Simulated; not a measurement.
# BRh3Ho, PBE: a self-consistent calculation at fixed positions

Program: an electronic-structure code (development build), plane waves with its own PAW datasets. The cell is strained, with displaced atoms. It was generated, and needn't be a real material.

## Input

Lengths are in Å, energies in eV and positions fractional. Keys for the starting density, mixing and convergence are left out.

```yaml
crystal:
  lattice:
    - [4.100635, 0.027117, 0.099873]
    - [0.027117, 4.297396, -0.062158]
    - [0.099873, -0.062158, 4.286116]
  atoms:
    - { symbol: B, position: [0.498389, 0.498505, 0.511212] }
    - { symbol: Rh, position: [0.000331, 0.508977, 0.494012] }
    - { symbol: Rh, position: [0.48869, 0.992643, 0.517691] }
    - { symbol: Rh, position: [0.499542, 0.501192, 0.009173] }
    - { symbol: Ho, position: [0.994079, 0.991704, 0.988185] }
kpoints:
  mp_grid: { grid: [5, 4, 4], shift: [0.5, 0.5, 0.5] }
magnetization:
  spin_polarized: false
scf:
  occupations: { method: fermi_dirac }
  lower_state_search: "off"
hamiltonian:
  pseudopotentials: { kind: paw }
  xc: pbe
basis:
  ecutwfc: 420
```

## Result

- Free energy: -30684.4970 eV per cell, -6136.8994 eV per atom (its zero depends on the PAW datasets)
- Energy extrapolated to zero smearing: -30684.0704 eV per cell
- Valence electrons: 75
- k-points at the start of the run: 40
- Spin: not polarised

Electrons near each atom are the smooth valence density's integral over a sphere (radii in Å: B 1.15, Rh 1.40, Ho 1.40). The spheres may overlap, only waves up to 11 Å⁻¹ are summed, and the values aren't ionic charges.

| Atom | Electrons |
|---|---|
| B 1 | 3.34 |
| Rh 2 | 16.46 |
| Rh 3 | 16.36 |
| Rh 4 | 16.36 |
| Ho 5 | 19.03 |

Long-wave Fourier components of the smooth valence density, as its integral over the cell times exp(-iG·r), in electrons:

| h k l | d, Å | Re | Im |
|---|---|---|---|
| 0 1 0 | 4.296 | 1.04 | 2.33 |
| 0 0 1 | 4.281 | 1.09 | 1.58 |
| 1 0 0 | 4.097 | 1.13 | -0.42 |
| 0 1 -1 | 3.078 | 4.32 | -3.49 |
| 1 0 1 | 3.033 | 4.13 | 1.21 |
| 0 1 1 | 2.989 | 4.08 | 2.81 |
| 1 1 0 | 2.986 | 4.20 | 0.55 |
| 1 -1 0 | 2.944 | 4.14 | -0.92 |
| 1 0 -1 | 2.892 | 3.91 | 1.28 |
| 1 -1 1 | 2.490 | 37.4 | 0.38 |
| 1 1 1 | 2.466 | 36.9 | 1.26 |
| 1 1 -1 | 2.433 | 36.3 | 1.69 |
| 1 -1 -1 | 2.366 | 35.3 | 0.79 |
| 0 2 0 | 2.148 | 32.8 | 0.82 |

This state isn't known to be the ground state.
